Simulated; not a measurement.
# O6IrReLa2, a composed functional: a self-consistent calculation at fixed positions

Program: an electronic-structure code (development build), plane waves with its own PAW datasets. The cell is a known structure type with other elements put in, at an estimated volume. It was generated, and needn't be a real material.

## Input

Lengths are in Å, energies in eV and positions fractional. Keys for the starting density, mixing and convergence are left out.

```yaml
crystal:
  lattice:
    - [0.0, 5.58619, 0.0]
    - [5.58619, 0.0, 0.0]
    - [2.793095, 2.793095, -3.992302]
  atoms:
    - { symbol: O, position: [0.2282, 0.2897, 0.0] }
    - { symbol: O, position: [0.2897, 0.7718, 0.0] }
    - { symbol: O, position: [0.7718, 0.7103, 0.0] }
    - { symbol: O, position: [0.7103, 0.2282, 0.0] }
    - { symbol: Ir, position: [0.0, 0.0, 0.0] }
    - { symbol: Re, position: [0.5, 0.5, 0.0] }
    - { symbol: La, position: [0.75, 0.25, 0.5] }
    - { symbol: La, position: [0.25, 0.75, 0.5] }
    - { symbol: O, position: [0.2575, 0.2575, 0.485] }
    - { symbol: O, position: [0.7425, 0.7425, 0.515] }
kpoints:
  mp_grid: { grid: [4, 4, 5], shift: [0.5, 0.5, 0.5] }
magnetization:
  spin_polarized: false
scf:
  occupations: { method: cold, width: 0.0101 }
  lower_state_search: "off"
hamiltonian:
  pseudopotentials: { kind: paw }
  xc:
    exchange: { pbe: { weight: 1.0, kappa: 0.489, mu: 0.1419 } }
    correlation: lda
basis:
  ecutwfc: 420
```

## Result

- Free energy: -38598.5279 eV per cell, -3859.8528 eV per atom (its zero depends on the PAW datasets)
- Energy extrapolated to zero smearing: -38598.5279 eV per cell
- Valence electrons: 90
- k-points at the start of the run: 40
- Spin: not polarised

Electrons near each atom are the smooth valence density's integral over a sphere (radii in Å: O 0.95, Ir 1.40, Re 1.40, La 1.40). The spheres may overlap, only waves up to 11 Å⁻¹ are summed, and the values aren't ionic charges.

| Atom | Electrons |
|---|---|
| O 1 | 5.80 |
| O 2 | 5.81 |
| O 3 | 5.80 |
| O 4 | 5.81 |
| Ir 5 | 16.37 |
| Re 6 | 14.96 |
| La 7 | 8.18 |
| La 8 | 8.18 |
| O 9 | 5.79 |
| O 10 | 5.79 |

Long-wave Fourier components of the smooth valence density, as its integral over the cell times exp(-iG·r), in electrons:

| h k l | d, Å | Re | Im |
|---|---|---|---|
| 0 1 0 | 4.577 | 0.28 | 0.00 |
| 0 1 1 | 4.577 | 0.28 | 0.00 |
| 1 0 0 | 4.577 | 0.28 | 0.00 |
| 1 0 1 | 4.577 | 0.28 | 0.00 |
| 0 0 1 | 3.992 | 21.2 | 0.00 |
| 1 1 1 | 3.950 | 20.3 | 0.00 |
| 1 -1 0 | 3.950 | 20.3 | 0.00 |
| 1 1 0 | 2.808 | 14.9 | 0.00 |
| 1 1 2 | 2.808 | 14.9 | 0.00 |
| 1 -1 1 | 2.808 | 14.9 | 0.00 |
| 1 -1 -1 | 2.808 | 14.9 | 0.00 |
| 0 2 1 | 2.793 | 16.7 | 0.00 |
| 2 0 1 | 2.793 | 16.7 | 0.00 |
| 0 1 2 | 2.403 | 1.67 | 0.00 |

This state isn't known to be the ground state.
